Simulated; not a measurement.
# Cs4P6, a composed functional: a self-consistent calculation at fixed positions

Program: an electronic-structure code (development build), plane waves with its own PAW datasets. The cell is a known structure type with other elements put in, then strained and with its atoms displaced. It was generated, and needn't be a real material.

## Input

Lengths are in Å, energies in eV and positions fractional. Keys for the starting density, mixing and convergence are left out.

```yaml
crystal:
  lattice:
    - [-4.597009, 0.086189, 4.457857]
    - [4.570402, -0.030428, 4.429387]
    - [-0.101779, 7.490269, 4.48889]
  atoms:
    - { symbol: Cs, position: [0.713047, 0.277768, 0.998602] }
    - { symbol: Cs, position: [0.281286, 0.720401, 0.000338] }
    - { symbol: Cs, position: [0.747518, 0.251562, 0.501314] }
    - { symbol: Cs, position: [0.255018, 0.748465, 0.49122] }
    - { symbol: P, position: [0.130853, 0.128167, 0.149652] }
    - { symbol: P, position: [0.281405, 0.276886, 0.850376] }
    - { symbol: P, position: [0.869589, 0.865643, 0.854685] }
    - { symbol: P, position: [0.72034, 0.716091, 0.147335] }
    - { symbol: P, position: [0.852171, 0.852684, 0.292317] }
    - { symbol: P, position: [0.150474, 0.154917, 0.704604] }
kpoints:
  mp_grid: { grid: [2, 2, 1], shift: [0, 0, 0] }
magnetization:
  spin_polarized: false
scf:
  occupations: { method: fermi_dirac }
hamiltonian:
  pseudopotentials: { kind: paw }
  xc:
    exchange: hjs_pbesol
    correlation: pbesol
    exx: { coeff: 0.315, omega: 0.237 }
basis:
  ecutwfc: 420
```

## Result

The hybrid ran on the mesh above. Its free energy and density were then corrected to a 3×3×3 mesh, by adding the change that a PBEsol run showed between the two meshes.

- Free energy: -26965.8460 eV per cell, -2696.5846 eV per atom (its zero depends on the PAW datasets)
- Valence electrons: 66
- k-points at the start of the run: 4
- Spin: not polarised

Electrons near each atom are the smooth valence density's integral over a sphere (radii in Å: Cs 1.40, P 1.39). The spheres may overlap, only waves up to 11 Å⁻¹ are summed, and the values aren't ionic charges.

| Atom | Electrons |
|---|---|
| Cs 1 | 6.74 |
| Cs 2 | 6.75 |
| Cs 3 | 6.71 |
| Cs 4 | 6.71 |
| P 5 | 4.74 |
| P 6 | 4.76 |
| P 7 | 4.71 |
| P 8 | 4.74 |
| P 9 | 4.82 |
| P 10 | 4.81 |

Long-wave Fourier components of the smooth valence density, as its integral over the cell times exp(-iG·r), in electrons:

| h k l | d, Å | Re | Im |
|---|---|---|---|
| 0 0 1 | 7.460 | 8.11 | -0.34 |
| 1 0 1 | 5.937 | 5.76 | -0.04 |
| 0 1 0 | 5.869 | 5.86 | -0.04 |
| 0 1 1 | 5.834 | 6.96 | 0.06 |
| 1 0 0 | 5.826 | 5.32 | -0.08 |
| 1 -1 0 | 4.583 | -1.39 | -0.25 |
| 1 1 1 | 4.443 | -4.60 | -0.18 |
| 1 0 2 | 3.977 | -6.46 | 0.10 |
| 1 -1 1 | 3.948 | 5.64 | -0.20 |
| 0 1 -1 | 3.934 | -6.72 | 0.29 |
| 0 1 2 | 3.902 | -6.83 | 0.22 |
| 1 0 -1 | 3.878 | -6.10 | 0.18 |
| 1 -1 -1 | 3.863 | 5.50 | -0.49 |
| 1 1 2 | 3.838 | 10.7 | 0.65 |

This state isn't known to be the ground state.
